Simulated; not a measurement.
# PrSi2Os2, revPBE: a self-consistent calculation at fixed positions

Program: an electronic-structure code (development build), plane waves with its own PAW datasets. The cell is strained, with displaced atoms. It was generated, and needn't be a real material.

## Input

Lengths are in Å, energies in eV and positions fractional. Keys for the starting density, mixing and convergence are left out.

```yaml
crystal:
  lattice:
    - [-0.029399, 4.099259, -0.06382]
    - [4.089065, -0.029399, 0.080462]
    - [1.93426, 2.110735, -4.762899]
  atoms:
    - { symbol: Pr, position: [0.986931, 0.015931, 0.007728] }
    - { symbol: Si, position: [0.441518, 0.402759, 0.221454] }
    - { symbol: Si, position: [0.549414, 0.666088, 0.780559] }
    - { symbol: Os, position: [0.722249, 0.263851, 0.548365] }
    - { symbol: Os, position: [0.245695, 0.744521, 0.510916] }
kpoints:
  mp_grid: { grid: [5, 5, 4], shift: [0.5, 0.0, 0.5] }
magnetization:
  spin_polarized: false
scf:
  occupations: { method: fermi_dirac, width: 0.0817 }
  lower_state_search: "off"
hamiltonian:
  pseudopotentials: { kind: paw }
  xc: revpbe
basis:
  ecutwfc: 420
```

## Result

- Free energy: -31006.9169 eV per cell, -6201.3834 eV per atom (its zero depends on the PAW datasets)
- Energy extrapolated to zero smearing: -31006.8150 eV per cell
- Valence electrons: 53
- k-points at the start of the run: 50
- Spin: not polarised

Electrons near each atom are the smooth valence density's integral over a sphere (radii in Å: Pr 1.40, Si 1.40, Os 1.40). The spheres may overlap, only waves up to 11 Å⁻¹ are summed, and the values aren't ionic charges.

| Atom | Electrons |
|---|---|
| Pr 1 | 10.60 |
| Si 2 | 4.05 |
| Si 3 | 4.53 |
| Os 4 | 15.15 |
| Os 5 | 15.14 |

Long-wave Fourier components of the smooth valence density, as the integral over the cell of the density times exp(-iG·r), in electrons:

| h k l | d, Å | Re | Im |
|---|---|---|---|
| 0 0 1 | 4.767 | -14.8 | 4.25 |
| 0 1 0 | 3.811 | 3.67 | -0.16 |
| 1 0 1 | 3.808 | 4.68 | 0.29 |
| 1 0 0 | 3.723 | 2.25 | 0.34 |
| 0 1 1 | 3.703 | 8.10 | -1.24 |
| 1 -1 0 | 2.913 | -10.4 | -0.77 |
| 1 1 1 | 2.874 | -10.2 | 1.21 |
| 0 1 -1 | 2.558 | 4.10 | -0.52 |
| 1 0 2 | 2.550 | 7.49 | -0.69 |
| 1 -1 1 | 2.543 | 18.7 | -0.44 |
| 1 0 -1 | 2.474 | 6.72 | 1.33 |
| 1 1 0 | 2.468 | 18.6 | 0.90 |
| 0 1 2 | 2.462 | 0.33 | 0.78 |
| 1 1 2 | 2.455 | 17.1 | -4.49 |

This state isn't known to be the ground state. Spin polarisation was switched off, and a magnetic state may lie much lower.
